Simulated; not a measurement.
# O6CdSi2, r2SCAN with spin-orbit coupling: a self-consistent calculation at fixed positions

Program: an electronic-structure code (development build), plane waves with its own PAW datasets. The cell is a known structure type with other elements put in, at an estimated volume. It was generated, and needn't be a real material.

## Input

Lengths are in Å, energies in eV and positions fractional. Keys for the starting density, mixing and convergence are left out.

```yaml
crystal:
  lattice:
    - [0.0, 3.675093, 0.0]
    - [4.819955, -1.837547, 0.0]
    - [2.693231, 0.0, -6.665989]
  atoms:
    - { symbol: O, position: [0.306, 0.612, 0.5623] }
    - { symbol: O, position: [0.694, 0.388, 0.4377] }
    - { symbol: Cd, position: [0.0, 0.0, 0.0] }
    - { symbol: Si, position: [0.188, 0.376, 0.3603] }
    - { symbol: Si, position: [0.812, 0.624, 0.6397] }
    - { symbol: O, position: [0.331, 0.662, 0.1265] }
    - { symbol: O, position: [0.669, 0.338, 0.8735] }
    - { symbol: O, position: [0.027, 0.054, 0.3024] }
    - { symbol: O, position: [0.973, 0.946, 0.6976] }
kpoints:
  mp_grid: { grid: [5, 4, 3], shift: [0.5, 0.0, 0.0] }
magnetization:
  noncollinear: true
  spin_orbit: true
scf:
  occupations: { method: fermi_dirac, width: 0.0171 }
hamiltonian:
  pseudopotentials: { kind: paw_fr }
  xc: r2scan
basis:
  ecutwfc: 500
```

## Result

- Free energy: -12947.0984 eV per cell, -1438.5665 eV per atom (its zero depends on the PAW datasets)
- Energy extrapolated to zero smearing: -12947.0928 eV per cell
- Valence electrons: 64
- k-points at the start of the run: 31
- Spin: spinor wavefunctions, with every site's spin moment under 0.01 μB

Electrons near each atom are the smooth valence density's integral over a sphere (radii in Å: O 0.95, Cd 1.40, Si 1.40). The spheres may overlap, only waves up to 11 Å⁻¹ are summed, and the values aren't ionic charges.

| Atom | Electrons |
|---|---|
| O 1 | 5.67 |
| O 2 | 5.67 |
| Cd 3 | 18.46 |
| Si 4 | 4.63 |
| Si 5 | 4.63 |
| O 6 | 5.63 |
| O 7 | 5.63 |
| O 8 | 5.60 |
| O 9 | 5.60 |

Long-wave Fourier components of the smooth valence density, as its integral over the cell times exp(-iG·r), in electrons:

| h k l | d, Å | Re | Im |
|---|---|---|---|
| 0 0 1 | 6.666 | 8.26 | 0.00 |
| 0 1 1 | 4.592 | 16.8 | 0.00 |
| 0 1 0 | 4.469 | 9.91 | 0.00 |
| 1 0 0 | 3.399 | 16.6 | 0.00 |
| 1 -1 0 | 3.399 | 16.6 | 0.00 |
| 0 1 2 | 3.337 | 18.3 | 0.00 |
| 0 0 2 | 3.333 | 12.7 | 0.00 |
| 1 0 1 | 3.219 | 4.95 | 0.00 |
| 1 -1 -1 | 3.219 | 4.94 | 0.00 |
| 0 1 -1 | 3.199 | 15.6 | 0.00 |
| 1 0 -1 | 2.867 | 14.6 | 0.00 |
| 1 -1 1 | 2.867 | 14.6 | 0.00 |
| 1 0 2 | 2.570 | -6.67 | 0.00 |
| 1 -1 -2 | 2.570 | -6.68 | 0.00 |

A later search on this cell and these settings reached a lower state, so the state above isn't the ground state.
